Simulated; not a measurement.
# Ni2Th, PBE with spin-orbit coupling: a self-consistent calculation at fixed positions

Program: an electronic-structure code (development build), plane waves with its own PAW datasets. The cell matches entry 2310903 of the Crystallography Open Database, at 1.040 times its volume per atom.

## Input

Lengths are in Å, energies in eV and positions fractional. Keys for the starting density, mixing and convergence are left out.

```yaml
crystal:
  lattice:
    - [4.00162536, 0.0, 0.0]
    - [-2.00081268, 3.46550887, 0.0]
    - [0.0, 0.0, 3.880057]
  atoms:
    - { symbol: Ni, position: [0.3333, 0.6667, 0.5], spin: 2, spin_axis: [0.0, 0.0, 1.0] }
    - { symbol: Ni, position: [0.6666, 0.3333, 0.5], spin: 2, spin_axis: [0.0, 0.0, 1.0] }
    - { symbol: Th, position: [0.0, 0.0, 0.0] }
kpoints:
  mp_grid: { grid: [5, 5, 5], shift: [0.0, 0.0, 0.0] }
magnetization:
  noncollinear: true
  spin_orbit: true
scf:
  occupations: { method: fermi_dirac }
hamiltonian:
  pseudopotentials: { kind: paw_fr }
  xc: pbe
basis:
  ecutwfc: 420
```

## Result

- Free energy: -24988.3486 eV per cell, -8329.4495 eV per atom (its zero depends on the PAW datasets)
- Energy extrapolated to zero smearing: -24988.2821 eV per cell
- Valence electrons: 48
- k-points at the start of the run: 45
- Spin: spinor wavefunctions, with every site's spin moment under 0.01 μB

Electrons near each atom are the smooth valence density's integral over a sphere (radii in Å: Ni 1.38, Th 1.40). The spheres may overlap, only waves up to 11 Å⁻¹ are summed, and the values aren't ionic charges.

| Atom | Electrons |
|---|---|
| Ni 1 | 17.90 |
| Ni 2 | 17.90 |
| Th 3 | 8.52 |

Long-wave Fourier components of the smooth valence density, as its integral over the cell times exp(-iG·r), in electrons:

| h k l | d, Å | Re | Im |
|---|---|---|---|
| 0 0 1 | 3.880 | -24.4 | 0.00 |
| 1 0 0 | 3.466 | -9.55 | 0.00 |
| 1 -1 0 | 3.466 | -9.55 | 0.00 |
| 0 1 0 | 3.466 | -9.54 | 0.00 |
| 1 0 1 | 2.585 | 15.2 | 0.00 |
| 1 0 -1 | 2.585 | 15.2 | 0.00 |
| 1 -1 1 | 2.585 | 15.2 | 0.00 |
| 1 -1 -1 | 2.585 | 15.2 | 0.00 |
| 0 1 1 | 2.585 | 15.2 | 0.00 |
| 0 1 -1 | 2.585 | 15.2 | 0.00 |
| 2 -1 0 | 2.001 | 21.9 | 0.01 |
| 1 1 0 | 2.001 | 21.9 | 0.01 |
| 1 -2 0 | 2.001 | 21.9 | 0.01 |
| 0 0 2 | 1.940 | 21.1 | 0.00 |

This state isn't known to be the ground state.
